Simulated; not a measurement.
# Ga2Se4Cd, r2SCAN: a self-consistent calculation at fixed positions

Program: an electronic-structure code (development build), plane waves with its own PAW datasets. The cell is strained, with displaced atoms. It was generated, and needn't be a real material.

## Input

Lengths are in Å, energies in eV and positions fractional. Keys for the starting density, mixing and convergence are left out.

```yaml
crystal:
  lattice:
    - [0.060759, 5.284751, -0.033025]
    - [5.243941, 0.060759, 0.062638]
    - [2.59176, 2.7047, -5.141489]
  atoms:
    - { symbol: Ga, position: [0.760886, 0.24123, 0.518826] }
    - { symbol: Se, position: [0.417466, 0.466057, 0.693872] }
    - { symbol: Se, position: [0.560166, 0.070606, 0.307778] }
    - { symbol: Se, position: [0.900673, 0.891209, 0.699259] }
    - { symbol: Se, position: [0.174734, 0.585946, 0.308166] }
    - { symbol: Ga, position: [0.520832, 0.508365, 0.001517] }
    - { symbol: Cd, position: [0.982432, 0.041988, 0.959853] }
kpoints:
  mp_grid: { grid: [4, 4, 4], shift: [0.0, 0.0, 0.0] }
magnetization:
  spin_polarized: false
scf:
  occupations: { method: cold, width: 0.0134 }
  lower_state_search: "off"
hamiltonian:
  pseudopotentials: { kind: paw }
  xc: r2scan
basis:
  ecutwfc: 500
```

## Result

- Free energy: -37762.8875 eV per cell, -5394.6982 eV per atom (its zero depends on the PAW datasets)
- Energy extrapolated to zero smearing: -37762.8875 eV per cell
- Valence electrons: 110
- k-points at the start of the run: 36
- Spin: not polarised

Electrons near each atom are the smooth valence density's integral over a sphere (radii in Å: Ga 1.40, Se 1.40, Cd 1.40). The spheres may overlap, only waves up to 11 Å⁻¹ are summed, and the values aren't ionic charges.

| Atom | Electrons |
|---|---|
| Ga 1 | 12.77 |
| Se 2 | 15.28 |
| Se 3 | 15.25 |
| Se 4 | 15.64 |
| Se 5 | 15.29 |
| Ga 6 | 12.53 |
| Cd 7 | 19.00 |

Long-wave Fourier components of the smooth valence density, as the integral over the cell of the density times exp(-iG·r), in electrons:

| h k l | d, Å | Re | Im |
|---|---|---|---|
| 0 0 1 | 5.155 | -2.31 | 5.66 |
| 1 0 1 | 4.727 | -2.15 | 4.46 |
| 0 1 0 | 4.718 | 3.72 | -7.86 |
| 1 0 0 | 4.678 | -0.64 | 8.22 |
| 0 1 1 | 4.628 | 3.24 | 6.17 |
| 1 1 1 | 3.765 | 14.5 | 5.46 |
| 1 -1 0 | 3.679 | 15.4 | 14.6 |
| 1 1 0 | 3.052 | 35.9 | 33.5 |
| 1 -1 1 | 3.031 | 31.3 | 41.6 |
| 1 1 2 | 3.029 | 25.4 | -39.4 |
| 1 -1 -1 | 2.958 | 29.1 | -40.5 |
| 0 1 -1 | 2.906 | 5.32 | 3.29 |
| 1 0 2 | 2.898 | 12.5 | 18.0 |
| 1 0 -1 | 2.864 | 12.9 | -11.9 |

This state isn't known to be the ground state.
